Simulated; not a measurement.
# SmYO4, r2SCAN: a self-consistent calculation at fixed positions

Program: an electronic-structure code (development build), plane waves with its own PAW datasets. The cell is a known structure type with other elements put in, then strained and with its atoms displaced. It was generated, and needn't be a real material.

## Input

Lengths are in Å, energies in eV and positions fractional. Keys for the starting density, mixing and convergence are left out.

```yaml
crystal:
  lattice:
    - [2.728134, 2.911867, 0.043693]
    - [2.718887, -2.903243, 0.02263]
    - [-0.069695, -0.02064, -5.694142]
  atoms:
    - { symbol: Sm, position: [0.011145, 0.004921, 0.994941] }
    - { symbol: "Y", position: [0.483532, 0.498081, 0.485087] }
    - { symbol: O, position: [0.507205, 0.006132, 0.746159] }
    - { symbol: O, position: [0.996714, 0.507642, 0.252467] }
    - { symbol: O, position: [0.511188, 0.001793, 0.253075] }
    - { symbol: O, position: [0.003787, 0.501329, 0.757197] }
kpoints:
  mp_grid: { grid: [5, 5, 3], shift: [0.0, 0.5, 0.5] }
magnetization:
  spin_polarized: false
scf:
  occupations: { method: gaussian, width: 0.049 }
  lower_state_search: standard
hamiltonian:
  pseudopotentials: { kind: paw }
  xc: r2scan
basis:
  ecutwfc: 500
```

## Result

- Free energy: -14393.7815 eV per cell, -2398.9636 eV per atom (its zero depends on the PAW datasets)
- Energy extrapolated to zero smearing: -14393.7759 eV per cell
- Valence electrons: 51
- k-points at the start of the run: 38
- Spin: not polarised

Electrons near each atom are the smooth valence density's integral over a sphere (radii in Å: Sm 1.40, Y 1.40, O 0.95). The spheres may overlap, only waves up to 11 Å⁻¹ are summed, and the values aren't ionic charges.

| Atom | Electrons |
|---|---|
| Sm 1 | 13.49 |
| Y 2 | 8.73 |
| O 3 | 5.56 |
| O 4 | 5.59 |
| O 5 | 5.59 |
| O 6 | 5.56 |

Long-wave Fourier components of the smooth valence density, as its integral over the cell times exp(-iG·r), in electrons:

| h k l | d, Å | Re | Im |
|---|---|---|---|
| 0 0 1 | 5.693 | 4.39 | -0.40 |
| 1 0 0 | 3.981 | 3.91 | -0.86 |
| 0 1 0 | 3.969 | 3.88 | -0.37 |
| 1 0 -1 | 3.298 | 15.1 | -0.90 |
| 0 1 -1 | 3.276 | 14.3 | -1.04 |
| 0 1 1 | 3.236 | 14.8 | 0.60 |
| 1 0 1 | 3.228 | 15.4 | 0.72 |
| 1 -1 0 | 2.908 | -4.42 | 0.20 |
| 0 0 2 | 2.846 | -4.50 | 1.94 |
| 1 1 0 | 2.723 | -4.54 | 0.72 |
| 1 -1 -1 | 2.597 | 3.10 | -0.54 |
| 1 -1 1 | 2.582 | 2.92 | -0.84 |
| 1 1 -1 | 2.480 | 2.82 | -1.07 |
| 1 1 1 | 2.433 | 2.84 | -1.30 |

This state isn't known to be the ground state.
